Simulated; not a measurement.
# K2In2Te4, r2SCAN: a self-consistent calculation at fixed positions

Program: an electronic-structure code (development build), plane waves with its own PAW datasets. The cell matches entry 2001367 of the Crystallography Open Database, at 1.020 times its volume per atom.

## Input

Lengths are in Å, energies in eV and positions fractional. Keys for the starting density, mixing and convergence are left out.

```yaml
crystal:
  lattice:
    - [-4.326733, 4.326733, 3.679585]
    - [4.326733, -4.326733, 3.679585]
    - [4.326733, 4.326733, -3.679585]
  atoms:
    - { symbol: K, position: [0.25, 0.25, 0.0] }
    - { symbol: K, position: [0.75, 0.75, 0.0] }
    - { symbol: In, position: [0.75, 0.25, 0.5] }
    - { symbol: In, position: [0.25, 0.75, 0.5] }
    - { symbol: Te, position: [0.17544, 0.32456, 0.5] }
    - { symbol: Te, position: [0.32456, 0.82456, 0.14912] }
    - { symbol: Te, position: [0.82456, 0.67544, 0.5] }
    - { symbol: Te, position: [0.67544, 0.17544, 0.85088] }
kpoints:
  mp_grid: { grid: [3, 3, 3], shift: [0.0, 0.0, 0.0] }
magnetization:
  spin_polarized: false
scf:
  occupations: { method: gaussian, width: 0.0131 }
  lower_state_search: "off"
hamiltonian:
  pseudopotentials: { kind: paw }
  xc: r2scan
basis:
  ecutwfc: 500
```

## Result

- Free energy: -42295.0187 eV per cell, -5286.8773 eV per atom (its zero depends on the PAW datasets)
- Energy extrapolated to zero smearing: -42295.0187 eV per cell
- Valence electrons: 108
- k-points at the start of the run: 6
- Spin: not polarised

Electrons near each atom are the smooth valence density's integral over a sphere (radii in Å: K 1.40, In 1.40, Te 1.40). The spheres may overlap, only waves up to 11 Å⁻¹ are summed, and the values aren't ionic charges.

| Atom | Electrons |
|---|---|
| K 1 | 7.81 |
| K 2 | 7.81 |
| In 3 | 11.40 |
| In 4 | 11.40 |
| Te 5 | 14.15 |
| Te 6 | 14.15 |
| Te 7 | 14.15 |
| Te 8 | 14.15 |

Long-wave Fourier components of the smooth valence density, as its integral over the cell times exp(-iG·r), in electrons:

| h k l | d, Å | Re | Im |
|---|---|---|---|
| 0 0 1 | 6.119 | -18.5 | 0.00 |
| 1 -1 0 | 6.119 | -18.5 | 0.00 |
| 1 -1 1 | 4.327 | 3.48 | 0.00 |
| 1 -1 -1 | 4.327 | 3.48 | 0.00 |
| 1 1 -1 | 3.680 | 15.1 | 0.00 |
| 0 1 1 | 3.425 | 30.2 | 0.00 |
| 0 1 -2 | 3.425 | -30.2 | 0.00 |
| 1 0 1 | 3.425 | -30.2 | 0.00 |
| 1 0 -2 | 3.425 | 30.2 | 0.00 |
| 1 -2 0 | 3.425 | -30.2 | 0.00 |
| 1 -2 1 | 3.425 | 30.2 | 0.00 |
| 2 -1 0 | 3.425 | 30.2 | 0.00 |
| 2 -1 -1 | 3.425 | -30.2 | 0.00 |
| 0 2 -1 | 3.153 | -2.82 | 0.00 |

This state isn't known to be the ground state.
